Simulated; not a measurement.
# BaTiO3, r2SCAN: a self-consistent calculation at fixed positions

Program: an electronic-structure code (development build), plane waves with its own PAW datasets. The cell matches entry 1559963 of the Crystallography Open Database, at 1.020 times its volume per atom.

## Input

Lengths are in Å, energies in eV and positions fractional. Keys for the starting density, mixing and convergence are left out.

```yaml
crystal:
  lattice:
    - [4.06183289, 0.0, 0.0]
    - [0.0, 4.06183289, 0.0]
    - [0.0, 0.0, 4.06183289]
  atoms:
    - { symbol: Ba, position: [0.0, 0.0, 0.0] }
    - { symbol: Ti, position: [0.5, 0.5, 0.5] }
    - { symbol: O, position: [0.5, 0.5, 0.0] }
    - { symbol: O, position: [0.0, 0.5, 0.5] }
    - { symbol: O, position: [0.5, 0.0, 0.5] }
kpoints:
  mp_grid: { grid: [5, 5, 5], shift: [0.0, 0.0, 0.0] }
magnetization:
  spin_polarized: false
scf:
  occupations: { method: fermi_dirac }
  lower_state_search: "off"
hamiltonian:
  pseudopotentials: { kind: paw }
  xc: r2scan
basis:
  ecutwfc: 500
```

## Result

- Free energy: -10183.7030 eV per cell, -2036.7406 eV per atom (its zero depends on the PAW datasets)
- Energy extrapolated to zero smearing: -10183.7030 eV per cell
- Valence electrons: 40
- k-points at the start of the run: 10
- Spin: not polarised

Electrons near each atom are the smooth valence density's integral over a sphere (radii in Å: Ba 1.40, Ti 1.40, O 0.95). The spheres may overlap, only waves up to 11 Å⁻¹ are summed, and the values aren't ionic charges.

| Atom | Electrons |
|---|---|
| Ba 1 | 7.40 |
| Ti 2 | 11.39 |
| O 3 | 5.71 |
| O 4 | 5.71 |
| O 5 | 5.71 |

Long-wave Fourier components of the smooth valence density, as its integral over the cell times exp(-iG·r), in electrons:

| h k l | d, Å | Re | Im |
|---|---|---|---|
| 0 0 1 | 4.062 | -8.52 | 0.00 |
| 0 1 0 | 4.062 | -8.52 | 0.00 |
| 1 0 0 | 4.062 | -8.52 | 0.00 |
| 0 1 1 | 2.872 | 5.58 | 0.00 |
| 0 1 -1 | 2.872 | 5.58 | 0.00 |
| 1 0 1 | 2.872 | 5.58 | 0.00 |
| 1 0 -1 | 2.872 | 5.58 | 0.00 |
| 1 1 0 | 2.872 | 5.58 | 0.00 |
| 1 -1 0 | 2.872 | 5.58 | 0.00 |
| 1 1 1 | 2.345 | 7.28 | 0.00 |
| 1 1 -1 | 2.345 | 7.28 | 0.00 |
| 1 -1 1 | 2.345 | 7.28 | 0.00 |
| 1 -1 -1 | 2.345 | 7.28 | 0.00 |
| 0 0 2 | 2.031 | 15.2 | 0.00 |

This state isn't known to be the ground state.
